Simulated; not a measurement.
# B2Y2Al, PBE: a self-consistent calculation at fixed positions

Program: an electronic-structure code (development build), plane waves with its own PAW datasets. The cell is a known structure type with other elements put in, at an estimated volume. It was generated, and needn't be a real material.

## Input

Lengths are in Å, energies in eV and positions fractional. Keys for the starting density, mixing and convergence are left out.

```yaml
crystal:
  lattice:
    - [0.0, 0.0, 3.746425]
    - [4.006824, -2.658574, 1.873212]
    - [4.006824, 2.658574, -1.873212]
  atoms:
    - { symbol: B, position: [0.7898, 0.7102, 0.2898] }
    - { symbol: B, position: [0.2102, 0.2898, 0.7102] }
    - { symbol: "Y", position: [0.5, 0.71145, 0.71145] }
    - { symbol: "Y", position: [0.5, 0.28855, 0.28855] }
    - { symbol: Al, position: [0.0, 0.0, 0.0] }
kpoints:
  mp_grid: { grid: [6, 4, 4], shift: [0.5, 0.0, 0.0] }
magnetization:
  spin_polarized: false
scf:
  occupations: { method: fermi_dirac, width: 0.0155 }
  lower_state_search: "off"
hamiltonian:
  pseudopotentials: { kind: paw }
  xc: pbe
basis:
  ecutwfc: 420
```

## Result

- Free energy: -8547.4480 eV per cell, -1709.4896 eV per atom (its zero depends on the PAW datasets)
- Energy extrapolated to zero smearing: -8547.4471 eV per cell
- Valence electrons: 31
- k-points at the start of the run: 30
- Spin: not polarised

Electrons near each atom are the smooth valence density's integral over a sphere (radii in Å: B 1.15, Y 1.40, Al 1.40). The spheres may overlap, only waves up to 11 Å⁻¹ are summed, and the values aren't ionic charges.

| Atom | Electrons |
|---|---|
| B 1 | 2.60 |
| B 2 | 2.60 |
| Y 3 | 9.05 |
| Y 4 | 9.05 |
| Al 5 | 2.31 |

Long-wave Fourier components of the smooth valence density, as its integral over the cell times exp(-iG·r), in electrons:

| h k l | d, Å | Re | Im |
|---|---|---|---|
| 0 0 1 | 4.431 | -3.19 | 0.00 |
| 0 1 0 | 4.431 | -3.19 | 0.00 |
| 0 1 1 | 4.007 | -7.22 | 0.00 |
| 1 0 -1 | 3.394 | 0.33 | 0.00 |
| 1 1 0 | 3.394 | 0.33 | 0.00 |
| 1 0 0 | 3.063 | -9.45 | 0.00 |
| 1 1 -1 | 3.063 | -9.45 | 0.00 |
| 0 1 -1 | 2.659 | 7.23 | 0.00 |
| 1 0 -2 | 2.433 | 7.60 | 0.00 |
| 1 1 1 | 2.433 | 7.61 | 0.00 |
| 1 2 0 | 2.433 | 7.60 | 0.00 |
| 1 -1 -1 | 2.433 | 7.61 | 0.00 |
| 0 1 2 | 2.387 | 4.88 | 0.00 |
| 0 2 1 | 2.387 | 4.88 | 0.00 |

This state isn't known to be the ground state.
